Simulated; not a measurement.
# Si3O6, r2SCAN: a self-consistent calculation at fixed positions

Program: an electronic-structure code (development build), plane waves with its own PAW datasets. The cell matches entry 1535066 of the Crystallography Open Database, at 1.029 times its volume per atom.

## Input

Lengths are in Å, energies in eV and positions fractional. Keys for the starting density, mixing and convergence are left out.

```yaml
crystal:
  lattice:
    - [5.06764676, 0.0, 0.0]
    - [-2.53382338, 4.38871333, 0.0]
    - [0.0, 0.0, 5.61277211]
  atoms:
    - { symbol: Si, position: [0.4602, 0.0, 0.6667] }
    - { symbol: Si, position: [0.0, 0.4602, 0.33337] }
    - { symbol: Si, position: [0.5398, 0.5398, 3.0e-05] }
    - { symbol: O, position: [0.4259, 0.2771, 0.788] }
    - { symbol: O, position: [0.7229, 0.1488, 0.45467] }
    - { symbol: O, position: [0.8512, 0.5741, 0.12133] }
    - { symbol: O, position: [0.2771, 0.4259, 0.212] }
    - { symbol: O, position: [0.1488, 0.7229, 0.54533] }
    - { symbol: O, position: [0.5741, 0.8512, 0.87867] }
kpoints:
  mp_grid: { grid: [4, 4, 3], shift: [0.0, 0.0, 0.5] }
magnetization:
  spin_polarized: false
scf:
  occupations: { method: fermi_dirac }
  lower_state_search: "off"
hamiltonian:
  pseudopotentials: { kind: paw }
  xc: r2scan
basis:
  ecutwfc: 500
```

## Result

- Free energy: -5339.7721 eV per cell, -593.3080 eV per atom (its zero depends on the PAW datasets)
- Energy extrapolated to zero smearing: -5339.7721 eV per cell
- Valence electrons: 48
- k-points at the start of the run: 10
- Spin: not polarised

Electrons near each atom are the smooth valence density's integral over a sphere (radii in Å: Si 1.40, O 0.95). The spheres may overlap, only waves up to 11 Å⁻¹ are summed, and the values aren't ionic charges.

| Atom | Electrons |
|---|---|
| Si 1 | 6.63 |
| Si 2 | 6.63 |
| Si 3 | 6.63 |
| O 4 | 5.96 |
| O 5 | 5.96 |
| O 6 | 5.96 |
| O 7 | 5.96 |
| O 8 | 5.96 |
| O 9 | 5.96 |

Long-wave Fourier components of the smooth valence density, as its integral over the cell times exp(-iG·r), in electrons:

| h k l | d, Å | Re | Im |
|---|---|---|---|
| 0 1 0 | 4.389 | -6.72 | 0.00 |
| 1 0 0 | 4.389 | -6.72 | 0.00 |
| 1 -1 0 | 4.389 | -6.72 | 0.00 |
| 0 1 1 | 3.457 | -6.82 | 11.8 |
| 0 1 -1 | 3.457 | -4.12 | -7.13 |
| 1 0 1 | 3.457 | -4.12 | -7.13 |
| 1 0 -1 | 3.457 | -6.82 | 11.8 |
| 1 -1 1 | 3.457 | 13.6 | 0.00 |
| 1 -1 -1 | 3.457 | 8.23 | 0.00 |
| 1 1 0 | 2.534 | -4.27 | 9.47 |
| 1 -2 0 | 2.534 | -4.27 | 9.47 |
| 2 -1 0 | 2.534 | -4.27 | -9.47 |
| 0 1 2 | 2.364 | 7.86 | 13.6 |
| 0 1 -2 | 2.364 | 1.29 | -2.23 |

This state isn't known to be the ground state.
